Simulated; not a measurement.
# Ni2CuSi2, a composed functional +U: a self-consistent calculation at fixed positions

Program: an electronic-structure code (development build), plane waves with its own PAW datasets. The cell is a known structure type with other elements put in, at an estimated volume. It was generated, and needn't be a real material.

## Input

Lengths are in Å, energies in eV and positions fractional. Keys for the starting density, mixing and convergence are left out.

```yaml
crystal:
  lattice:
    - [0.0, 3.744751, 0.0]
    - [3.744751, 0.0, 0.0]
    - [1.872376, 1.872376, -4.425615]
  atoms:
    - { symbol: Ni, position: [0.75, 0.25, 0.5] }
    - { symbol: Ni, position: [0.25, 0.75, 0.5] }
    - { symbol: Cu, position: [0.0, 0.0, 0.0] }
    - { symbol: Si, position: [0.375, 0.375, 0.25] }
    - { symbol: Si, position: [0.625, 0.625, 0.75] }
kpoints:
  mp_grid: { grid: [5, 5, 4], shift: [0.0, 0.0, 0.5] }
magnetization:
  spin_polarized: false
scf:
  occupations: { method: methfessel_paxton, width: 0.048 }
  lower_state_search: "off"
hamiltonian:
  pseudopotentials: { kind: paw }
  xc: { exchange: r2scan, correlation: pbesol }
  hubbard:
    projectors: all-electron-ortho-atomic
    sites:
      - { species: Cu, l: d, u_eff: 3.78 }
      - { species: Ni, l: d, u_eff: 5.33 }
basis:
  ecutwfc: 500
```

## Result

- Free energy: -19612.7303 eV per cell, -3922.5461 eV per atom (its zero depends on the PAW datasets)
- Energy extrapolated to zero smearing: -19612.7300 eV per cell
- Valence electrons: 63
- k-points at the start of the run: 30
- Spin: not polarised

Electrons near each atom are the smooth valence density's integral over a sphere (radii in Å: Ni 1.38, Cu 1.40, Si 1.40). The spheres may overlap, only waves up to 11 Å⁻¹ are summed, and the values aren't ionic charges.

| Atom | Electrons |
|---|---|
| Ni 1 | 18.45 |
| Ni 2 | 18.45 |
| Cu 3 | 18.27 |
| Si 4 | 4.13 |
| Si 5 | 4.13 |

Eigenvalues of the Hubbard occupation matrices (for one spin):

- Ni 1 3d: 0.89 0.90 0.90 0.91 0.95
- Ni 2 3d: 0.89 0.90 0.90 0.91 0.95
- Cu 3 3d: 0.97 0.98 0.98 0.99 0.99

Long-wave Fourier components of the smooth valence density, as its integral over the cell times exp(-iG·r), in electrons:

| h k l | d, Å | Re | Im |
|---|---|---|---|
| 0 0 1 | 4.426 | -14.8 | 0.00 |
| 0 1 0 | 3.449 | 13.3 | 0.00 |
| 1 0 0 | 3.449 | 13.3 | 0.00 |
| 0 1 1 | 3.449 | 13.3 | 0.00 |
| 1 0 1 | 3.449 | 13.3 | 0.00 |
| 1 1 1 | 2.648 | -10.6 | 0.00 |
| 1 -1 0 | 2.648 | -10.5 | 0.00 |
| 0 1 -1 | 2.317 | 13.2 | 0.00 |
| 1 0 -1 | 2.317 | 13.2 | 0.00 |
| 0 1 2 | 2.317 | 13.2 | 0.00 |
| 1 0 2 | 2.317 | 13.2 | 0.00 |
| 1 1 0 | 2.272 | 35.9 | 0.00 |
| 1 1 2 | 2.272 | 35.9 | 0.00 |
| 1 -1 1 | 2.272 | 35.9 | 0.00 |

This state isn't known to be the ground state.
